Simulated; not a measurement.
# BeSb, PBE: a self-consistent calculation at fixed positions

Program: an electronic-structure code (development build), plane waves with its own PAW datasets. The cell is a known structure type with other elements put in, at an estimated volume. It was generated, and needn't be a real material.

## Input

Lengths are in Å, energies in eV and positions fractional. Keys for the starting density, mixing and convergence are left out.

```yaml
crystal:
  lattice:
    - [0.0, 2.692137, 2.692137]
    - [2.692137, 0.0, 2.692137]
    - [2.692137, 2.692137, 0.0]
  atoms:
    - { symbol: Be, position: [0.0, 0.0, 0.0] }
    - { symbol: Sb, position: [0.5, 0.5, 0.5] }
kpoints:
  mp_grid: { grid: [6, 6, 6], shift: [0.0, 0.0, 0.0] }
magnetization:
  spin_polarized: false
scf:
  occupations: { method: fermi_dirac, width: 0.1017 }
  lower_state_search: "off"
hamiltonian:
  pseudopotentials: { kind: paw }
  xc: pbe
basis:
  ecutwfc: 420
```

## Result

- Free energy: -6576.4504 eV per cell, -3288.2252 eV per atom (its zero depends on the PAW datasets)
- Energy extrapolated to zero smearing: -6576.4301 eV per cell
- Valence electrons: 17
- k-points at the start of the run: 16
- Spin: not polarised

Electrons near each atom are the smooth valence density's integral over a sphere (radii in Å: Be 1.31, Sb 1.40). The spheres may overlap, only waves up to 11 Å⁻¹ are summed, and the values aren't ionic charges.

| Atom | Electrons |
|---|---|
| Be 1 | 1.63 |
| Sb 2 | 13.09 |

Long-wave Fourier components of the smooth valence density, as its integral over the cell times exp(-iG·r), in electrons:

| h k l | d, Å | Re | Im |
|---|---|---|---|
| 0 0 1 | 3.109 | -8.56 | 0.00 |
| 0 1 0 | 3.109 | -8.56 | 0.00 |
| 1 0 0 | 3.109 | -8.56 | 0.00 |
| 1 1 1 | 3.109 | -8.56 | 0.00 |
| 0 1 1 | 2.692 | 8.35 | 0.00 |
| 1 0 1 | 2.692 | 8.35 | 0.00 |
| 1 1 0 | 2.692 | 8.35 | 0.00 |
| 1 2 1 | 1.904 | 5.47 | 0.00 |
| 2 1 1 | 1.904 | 5.47 | 0.00 |
| 0 1 -1 | 1.904 | 5.47 | 0.00 |
| 1 0 -1 | 1.904 | 5.47 | 0.00 |
| 1 1 2 | 1.904 | 5.47 | 0.00 |
| 1 -1 0 | 1.904 | 5.47 | 0.00 |
| 0 1 2 | 1.623 | -4.50 | 0.00 |

This state isn't known to be the ground state.
